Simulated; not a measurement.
# In2SbTe4, r2SCAN: a self-consistent calculation at fixed positions

Program: an electronic-structure code (development build), plane waves with its own PAW datasets. The cell is a known structure type with other elements put in, at an estimated volume. It was generated, and needn't be a real material.

## Input

Lengths are in Å, energies in eV and positions fractional. Keys for the starting density, mixing and convergence are left out.

```yaml
crystal:
  lattice:
    - [0.0, 6.134858, 0.0]
    - [6.134858, 0.0, 0.0]
    - [3.067429, 3.067429, -6.133866]
  atoms:
    - { symbol: In, position: [0.75, 0.25, 0.5] }
    - { symbol: Sb, position: [0.0, 0.0, 0.0] }
    - { symbol: Te, position: [0.365, 0.405, 0.73] }
    - { symbol: Te, position: [0.595, 0.095, 0.27] }
    - { symbol: Te, position: [0.905, 0.865, 0.73] }
    - { symbol: Te, position: [0.135, 0.635, 0.27] }
    - { symbol: In, position: [0.5, 0.5, 0.0] }
kpoints:
  mp_grid: { grid: [4, 4, 3], shift: [0.5, 0.5, 0.0] }
magnetization:
  spin_polarized: false
scf:
  occupations: { method: fermi_dirac }
  lower_state_search: "off"
hamiltonian:
  pseudopotentials: { kind: paw }
  xc: r2scan
basis:
  ecutwfc: 500
```

## Result

- Free energy: -45701.5195 eV per cell, -6528.7885 eV per atom (its zero depends on the PAW datasets)
- Energy extrapolated to zero smearing: -45701.4499 eV per cell
- Valence electrons: 105
- k-points at the start of the run: 24
- Spin: not polarised

Electrons near each atom are the smooth valence density's integral over a sphere (radii in Å: In 1.40, Sb 1.40, Te 1.40). The spheres may overlap, only waves up to 11 Å⁻¹ are summed, and the values aren't ionic charges.

| Atom | Electrons |
|---|---|
| In 1 | 11.53 |
| Sb 2 | 13.21 |
| Te 3 | 14.21 |
| Te 4 | 14.22 |
| Te 5 | 14.21 |
| Te 6 | 14.21 |
| In 7 | 11.56 |

Long-wave Fourier components of the smooth valence density, as its integral over the cell times exp(-iG·r), in electrons:

| h k l | d, Å | Re | Im |
|---|---|---|---|
| 0 0 1 | 6.134 | 5.85 | 0.00 |
| 0 1 0 | 5.487 | 1.68 | -5.62 |
| 0 1 1 | 5.487 | 1.68 | 5.62 |
| 1 0 0 | 5.487 | 1.68 | 5.62 |
| 1 0 1 | 5.487 | 1.68 | -5.62 |
| 1 1 1 | 4.338 | 10.4 | 0.00 |
| 1 -1 0 | 4.338 | 10.4 | 0.00 |
| 1 1 0 | 3.542 | 27.2 | 41.9 |
| 1 1 2 | 3.542 | 27.2 | -41.9 |
| 1 -1 1 | 3.542 | 27.2 | 41.9 |
| 1 -1 -1 | 3.542 | 27.2 | -41.9 |
| 0 1 2 | 3.403 | 1.42 | -11.1 |
| 0 1 -1 | 3.403 | 1.42 | 11.1 |
| 1 0 2 | 3.403 | 1.42 | 11.1 |

This state isn't known to be the ground state.
